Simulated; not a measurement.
# Te6Ga6, a composed functional: a self-consistent calculation at fixed positions

Program: an electronic-structure code (development build), plane waves with its own PAW datasets. The cell matches entry 2107252 of the Crystallography Open Database, at 1.007 times its volume per atom.

## Input

Lengths are in Å, energies in eV and positions fractional. Keys for the starting density, mixing and convergence are left out.

```yaml
crystal:
  lattice:
    - [0.0, 4.086539, 0.0]
    - [8.72236, -2.043269, 0.0]
    - [-2.614052, 0.0, -10.150975]
  atoms:
    - { symbol: Te, position: [0.45971, 0.91942, 0.17264] }
    - { symbol: Te, position: [0.54029, 0.08058, 0.82736] }
    - { symbol: Te, position: [0.15659, 0.31318, 0.55126] }
    - { symbol: Te, position: [0.84341, 0.68682, 0.44874] }
    - { symbol: Ga, position: [0.75885, 0.5177, 0.1994] }
    - { symbol: Ga, position: [0.24115, 0.4823, 0.8006] }
    - { symbol: Ga, position: [0.43676, 0.87352, 0.4173] }
    - { symbol: Ga, position: [0.56324, 0.12648, 0.5827] }
    - { symbol: Te, position: [0.15828, 0.31656, 0.17774] }
    - { symbol: Te, position: [0.84172, 0.68344, 0.82226] }
    - { symbol: Ga, position: [0.86261, 0.72522, 0.0809] }
    - { symbol: Ga, position: [0.13739, 0.27478, 0.9191] }
kpoints:
  mp_grid: { grid: [5, 2, 2], shift: [0.5, 0.5, 0.5] }
magnetization:
  spin_polarized: false
scf:
  occupations: { method: fermi_dirac }
  lower_state_search: "off"
hamiltonian:
  pseudopotentials: { kind: paw }
  xc: { exchange: { pbe: 0.35, slater: 0.65 }, correlation: pbe }
basis:
  ecutwfc: 420
```

## Result

- Free energy: -63322.8931 eV per cell, -5276.9078 eV per atom (its zero depends on the PAW datasets)
- Energy extrapolated to zero smearing: -63322.8928 eV per cell
- Valence electrons: 174
- k-points at the start of the run: 10
- Spin: not polarised

Electrons near each atom are the smooth valence density's integral over a sphere (radii in Å: Te 1.40, Ga 1.40). The spheres may overlap, only waves up to 11 Å⁻¹ are summed, and the values aren't ionic charges.

| Atom | Electrons |
|---|---|
| Te 1 | 14.12 |
| Te 2 | 14.12 |
| Te 3 | 14.12 |
| Te 4 | 14.12 |
| Ga 5 | 12.06 |
| Ga 6 | 12.06 |
| Ga 7 | 12.01 |
| Ga 8 | 12.01 |
| Te 9 | 14.13 |
| Te 10 | 14.13 |
| Ga 11 | 12.06 |
| Ga 12 | 12.06 |

Long-wave Fourier components of the smooth valence density, as its integral over the cell times exp(-iG·r), in electrons:

| h k l | d, Å | Re | Im |
|---|---|---|---|
| 0 0 1 | 10.151 | 6.64 | 0.00 |
| 0 1 0 | 8.447 | -8.57 | 0.00 |
| 0 1 -1 | 7.474 | -28.0 | 0.00 |
| 0 1 1 | 5.819 | 10.9 | 0.00 |
| 0 0 2 | 5.075 | -4.71 | 0.00 |
| 0 1 -2 | 4.927 | 25.4 | 0.00 |
| 0 2 -1 | 4.298 | -27.3 | 0.00 |
| 0 2 0 | 4.223 | -19.8 | 0.00 |
| 1 0 0 | 3.972 | -1.47 | 0.00 |
| 1 -1 0 | 3.972 | -1.48 | 0.00 |
| 0 1 2 | 3.938 | -4.47 | 0.00 |
| 1 0 -1 | 3.775 | 4.63 | 0.00 |
| 1 -1 1 | 3.775 | 4.63 | 0.00 |
| 0 2 -2 | 3.737 | -48.4 | 0.00 |

This state isn't known to be the ground state.
